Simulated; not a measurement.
# F4As2, a composed functional: a self-consistent calculation at fixed positions

Program: an electronic-structure code (development build), plane waves with its own PAW datasets. The cell is a known structure type with other elements put in, at an estimated volume. It was generated, and needn't be a real material.

## Input

Lengths are in Å, energies in eV and positions fractional. Keys for the starting density, mixing and convergence are left out.

```yaml
crystal:
  lattice:
    - [0.0, 3.53675, 0.0]
    - [3.53675, 0.0, 0.0]
    - [1.768375, 1.768375, -6.888843]
  atoms:
    - { symbol: F, position: [0.5, 0.0, 0.0] }
    - { symbol: F, position: [0.0, 0.5, 0.0] }
    - { symbol: F, position: [0.1791, 0.1791, 0.6418] }
    - { symbol: F, position: [0.8209, 0.8209, 0.3582] }
    - { symbol: As, position: [0.36209, 0.36209, 0.27582] }
    - { symbol: As, position: [0.63791, 0.63791, 0.72418] }
kpoints:
  mp_grid: { grid: [5, 5, 3], shift: [0.0, 0.0, 0.0] }
magnetization:
  spin_polarized: false
scf:
  occupations: { method: fermi_dirac, width: 0.014 }
  lower_state_search: "off"
hamiltonian:
  pseudopotentials: { kind: paw }
  xc:
    exchange: { pbe: { weight: 1.0, kappa: 0.78, mu: 0.1731 } }
    correlation: pbe
basis:
  ecutwfc: 420
```

## Result

- Free energy: -12874.4455 eV per cell, -2145.7409 eV per atom (its zero depends on the PAW datasets)
- Energy extrapolated to zero smearing: -12874.4442 eV per cell
- Valence electrons: 58
- k-points at the start of the run: 24
- Spin: not polarised

Electrons near each atom are the smooth valence density's integral over a sphere (radii in Å: F 0.96, As 1.40). The spheres may overlap, only waves up to 11 Å⁻¹ are summed, and the values aren't ionic charges.

| Atom | Electrons |
|---|---|
| F 1 | 6.55 |
| F 2 | 6.55 |
| F 3 | 6.56 |
| F 4 | 6.56 |
| As 5 | 13.14 |
| As 6 | 13.14 |

Long-wave Fourier components of the smooth valence density, as its integral over the cell times exp(-iG·r), in electrons:

| h k l | d, Å | Re | Im |
|---|---|---|---|
| 0 0 1 | 6.889 | 0.77 | 0.00 |
| 0 0 2 | 3.444 | -10.8 | 0.00 |
| 0 1 0 | 3.426 | -8.60 | 0.00 |
| 0 1 1 | 3.426 | -8.60 | 0.00 |
| 1 0 0 | 3.426 | -8.60 | 0.00 |
| 1 0 1 | 3.426 | -8.60 | 0.00 |
| 0 1 2 | 2.802 | 6.02 | 0.00 |
| 0 1 -1 | 2.802 | 6.02 | 0.00 |
| 1 0 2 | 2.802 | 6.02 | 0.00 |
| 1 0 -1 | 2.802 | 6.02 | 0.00 |
| 1 1 1 | 2.501 | 17.3 | 0.00 |
| 1 -1 0 | 2.501 | 17.3 | 0.00 |
| 1 1 0 | 2.351 | -17.7 | 0.00 |
| 1 1 2 | 2.351 | -17.7 | 0.00 |

This state isn't known to be the ground state.
